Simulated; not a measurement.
# Cu2Al2O4, Hartree-Fock: a self-consistent calculation at fixed positions

Program: an electronic-structure code (development build), plane waves with its own PAW datasets. The cell is strained, with displaced atoms. It was generated, and needn't be a real material.

## Input

Lengths are in Å, energies in eV and positions fractional. Keys for the starting density, mixing and convergence are left out.

```yaml
crystal:
  lattice:
    - [2.830253, 0.004832, 0.013482]
    - [-1.410942, 2.433638, 0.000322]
    - [0.053914, 0.032616, 11.255025]
  atoms:
    - { symbol: Cu, position: [0.321742, 0.664832, 0.251033] }
    - { symbol: Cu, position: [0.651082, 0.309885, 0.750113] }
    - { symbol: Al, position: [0.99506, 0.015656, 0.001293] }
    - { symbol: Al, position: [0.027998, 0.024119, 0.49879] }
    - { symbol: O, position: [0.318737, 0.647108, 0.084776] }
    - { symbol: O, position: [0.672405, 0.315365, 0.581089] }
    - { symbol: O, position: [0.336556, 0.672724, 0.417737] }
    - { symbol: O, position: [0.653964, 0.315684, 0.914631] }
kpoints:
  mp_grid: { grid: [5, 5, 1], shift: [0, 0, 0] }
magnetization:
  spin_polarized: false
scf:
  occupations: { method: cold, width: 0.0465 }
hamiltonian:
  pseudopotentials: { kind: paw }
  xc: hf
basis:
  ecutwfc: 420
```

## Result

The hybrid ran on the mesh above. Its free energy and density were then corrected to a 7×7×2 mesh, by adding the change that a PBE run showed between the two meshes.

- Free energy: -16469.9053 eV per cell, -2058.7382 eV per atom (its zero depends on the PAW datasets)
- Valence electrons: 68
- k-points at the start of the run: 13
- Spin: not polarised

Electrons near each atom are the smooth valence density's integral over a sphere (radii in Å: Cu 1.40, Al 1.40, O 0.95). The spheres may overlap, only waves up to 11 Å⁻¹ are summed, and the values aren't ionic charges.

| Atom | Electrons |
|---|---|
| Cu 1 | 18.94 |
| Cu 2 | 18.92 |
| Al 3 | 4.17 |
| Al 4 | 4.40 |
| O 5 | 6.01 |
| O 6 | 6.02 |
| O 7 | 6.03 |
| O 8 | 6.01 |

Long-wave Fourier components of the smooth valence density, as the integral over the cell of the density times exp(-iG·r), in electrons:

| h k l | d, Å | Re | Im |
|---|---|---|---|
| 0 0 1 | 11.255 | -0.24 | -0.05 |
| 0 0 2 | 5.627 | -20.0 | 0.32 |
| 0 0 3 | 3.752 | -0.39 | -0.04 |
| 0 0 4 | 2.814 | 20.4 | -0.51 |
| 1 0 0 | 2.451 | -21.2 | -1.42 |
| 1 -1 0 | 2.444 | -22.8 | 0.36 |
| 0 1 0 | 2.436 | -18.8 | -1.57 |
| 1 0 1 | 2.400 | -29.2 | -2.41 |
| 1 -1 1 | 2.391 | 29.0 | -0.37 |
| 1 0 -1 | 2.389 | 29.2 | 1.83 |
| 1 -1 -1 | 2.385 | -27.9 | -0.01 |
| 0 1 1 | 2.384 | 29.8 | 2.06 |
| 0 1 -1 | 2.378 | -30.5 | -2.74 |
| 1 0 2 | 2.256 | 9.38 | 0.28 |

This state isn't known to be the ground state.
